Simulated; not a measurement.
# SrO6GeTe, a composed functional: a self-consistent calculation at fixed positions

Program: an electronic-structure code (development build), plane waves with its own PAW datasets. The cell is strained, with displaced atoms. It was generated, and needn't be a real material.

## Input

Lengths are in Å, energies in eV and positions fractional. Keys for the starting density, mixing and convergence are left out.

```yaml
crystal:
  lattice:
    - [2.510341, 4.384429, 0.014932]
    - [-2.449083, 4.349062, -0.109558]
    - [0.132804, -0.058281, 5.178521]
  atoms:
    - { symbol: Sr, position: [0.971952, 0.004691, 0.012246] }
    - { symbol: O, position: [0.388314, 0.634046, 0.363575] }
    - { symbol: O, position: [0.024511, 0.397842, 0.333291] }
    - { symbol: O, position: [0.676569, 0.995409, 0.335849] }
    - { symbol: O, position: [0.005635, 0.592615, 0.686188] }
    - { symbol: O, position: [0.581782, 0.370114, 0.699829] }
    - { symbol: O, position: [0.338776, 0.987708, 0.643857] }
    - { symbol: Ge, position: [0.645898, 0.658353, 0.457339] }
    - { symbol: Te, position: [0.304368, 0.373067, 0.49081] }
kpoints:
  mp_grid: { grid: [4, 4, 4], shift: [0.0, 0.0, 0.0] }
magnetization:
  spin_polarized: false
scf:
  occupations: { method: tetrahedron }
  lower_state_search: "off"
hamiltonian:
  pseudopotentials: { kind: paw }
  xc: { exchange: r2scan, correlation: pbesol }
basis:
  ecutwfc: 500
```

## Result

- Free energy: -18285.6681 eV per cell, -2031.7409 eV per atom (its zero depends on the PAW datasets)
- Valence electrons: 76
- k-points at the start of the run: 36
- Spin: not polarised

Electrons near each atom are the smooth valence density's integral over a sphere (radii in Å: Sr 1.40, O 0.95, Ge 1.40, Te 1.40). The spheres may overlap, only waves up to 11 Å⁻¹ are summed, and the values aren't ionic charges.

| Atom | Electrons |
|---|---|
| Sr 1 | 8.07 |
| O 2 | 6.44 |
| O 3 | 6.29 |
| O 4 | 5.88 |
| O 5 | 6.14 |
| O 6 | 5.96 |
| O 7 | 5.88 |
| Ge 8 | 16.18 |
| Te 9 | 17.79 |

Long-wave Fourier components of the smooth valence density, as the integral over the cell of the density times exp(-iG·r), in electrons:

| h k l | d, Å | Re | Im |
|---|---|---|---|
| 0 0 1 | 5.173 | -33.3 | -3.07 |
| 1 1 0 | 4.366 | -6.07 | 2.37 |
| 1 0 0 | 4.337 | -7.55 | -2.54 |
| 0 1 0 | 4.281 | -12.7 | 1.21 |
| 0 1 -1 | 3.391 | 15.9 | -2.22 |
| 1 0 1 | 3.379 | 20.1 | 5.00 |
| 1 1 -1 | 3.374 | 15.8 | -0.30 |
| 1 1 1 | 3.300 | 12.9 | 3.25 |
| 1 0 -1 | 3.270 | 12.7 | 4.24 |
| 0 1 1 | 3.212 | 20.7 | -2.39 |
| 0 0 2 | 2.586 | 7.48 | 6.69 |
| 2 1 0 | 2.526 | 0.51 | 4.71 |
| 1 2 0 | 2.493 | 14.9 | -0.59 |
| 1 -1 0 | 2.477 | 9.85 | 6.05 |

This state isn't known to be the ground state.
